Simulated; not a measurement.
# Pb5S5, r2SCAN: a self-consistent calculation at fixed positions

Program: an electronic-structure code (development build), plane waves with its own PAW datasets. The cell is a slab in vacuum. It was generated, and needn't be a real material.

## Input

Lengths are in Å, energies in eV and positions fractional. Keys for the starting density, mixing and convergence are left out.

```yaml
crystal:
  lattice:
    - [4.162777, 0.0, 0.0]
    - [1.822593, -3.533834, 0.0]
    - [0.0, 0.0, 27.441197]
  atoms:
    - { symbol: Pb, position: [0.253555, 0.254265, 0.095891] }
    - { symbol: Pb, position: [0.60143, 0.589217, 0.210252] }
    - { symbol: Pb, position: [0.989924, 0.883162, 0.333942] }
    - { symbol: Pb, position: [0.314498, 0.277211, 0.449355] }
    - { symbol: Pb, position: [0.668973, 0.572074, 0.569117] }
    - { symbol: S, position: [0.585036, 0.615617, 0.028539] }
    - { symbol: S, position: [0.940019, 0.891475, 0.149585] }
    - { symbol: S, position: [0.284327, 0.259674, 0.271508] }
    - { symbol: S, position: [0.59642, 0.558051, 0.386057] }
    - { symbol: S, position: [0.943668, 0.928773, 0.510669] }
kpoints:
  mp_grid: { grid: [5, 5, 1], shift: [0.0, 0.0, 0.0] }
magnetization:
  spin_polarized: false
scf:
  occupations: { method: cold, width: 0.0787 }
  lower_state_search: "off"
hamiltonian:
  pseudopotentials: { kind: paw }
  xc: r2scan
basis:
  ecutwfc: 500
```

## Result

- Free energy: -64135.9748 eV per cell, -6413.5975 eV per atom (its zero depends on the PAW datasets)
- Energy extrapolated to zero smearing: -64135.9718 eV per cell
- Valence electrons: 100
- k-points at the start of the run: 13
- Spin: not polarised

Electrons near each atom are the smooth valence density's integral over a sphere (radii in Å: Pb 1.40, S 1.32). The spheres may overlap, only waves up to 11 Å⁻¹ are summed, and the values aren't ionic charges.

| Atom | Electrons |
|---|---|
| Pb 1 | 11.87 |
| Pb 2 | 11.91 |
| Pb 3 | 11.96 |
| Pb 4 | 11.94 |
| Pb 5 | 11.88 |
| S 6 | 4.98 |
| S 7 | 5.35 |
| S 8 | 5.31 |
| S 9 | 5.39 |
| S 10 | 5.30 |

Long-wave Fourier components of the smooth valence density, as its integral over the cell times exp(-iG·r), in electrons:

| h k l | d, Å | Re | Im |
|---|---|---|---|
| 0 0 1 | 27.441 | -19.7 | -47.0 |
| 0 0 2 | 13.721 | 10.6 | -10.5 |
| 0 0 3 | 9.147 | -10.4 | -4.28 |
| 0 0 4 | 6.860 | -2.86 | -11.7 |
| 0 0 5 | 5.488 | 0.46 | 3.77 |
| 0 0 6 | 4.574 | -7.28 | -5.01 |
| 0 0 7 | 3.920 | -0.11 | -5.07 |
| 1 0 0 | 3.700 | -6.39 | -0.64 |
| 1 0 1 | 3.667 | -7.13 | -5.89 |
| 1 0 -1 | 3.667 | 4.86 | -4.70 |
| 1 0 2 | 3.572 | 1.43 | 3.26 |
| 1 0 -2 | 3.572 | -9.22 | -10.5 |
| 0 1 0 | 3.534 | -10.5 | 0.61 |
| 0 1 1 | 3.505 | 1.49 | -3.02 |

This state isn't known to be the ground state.
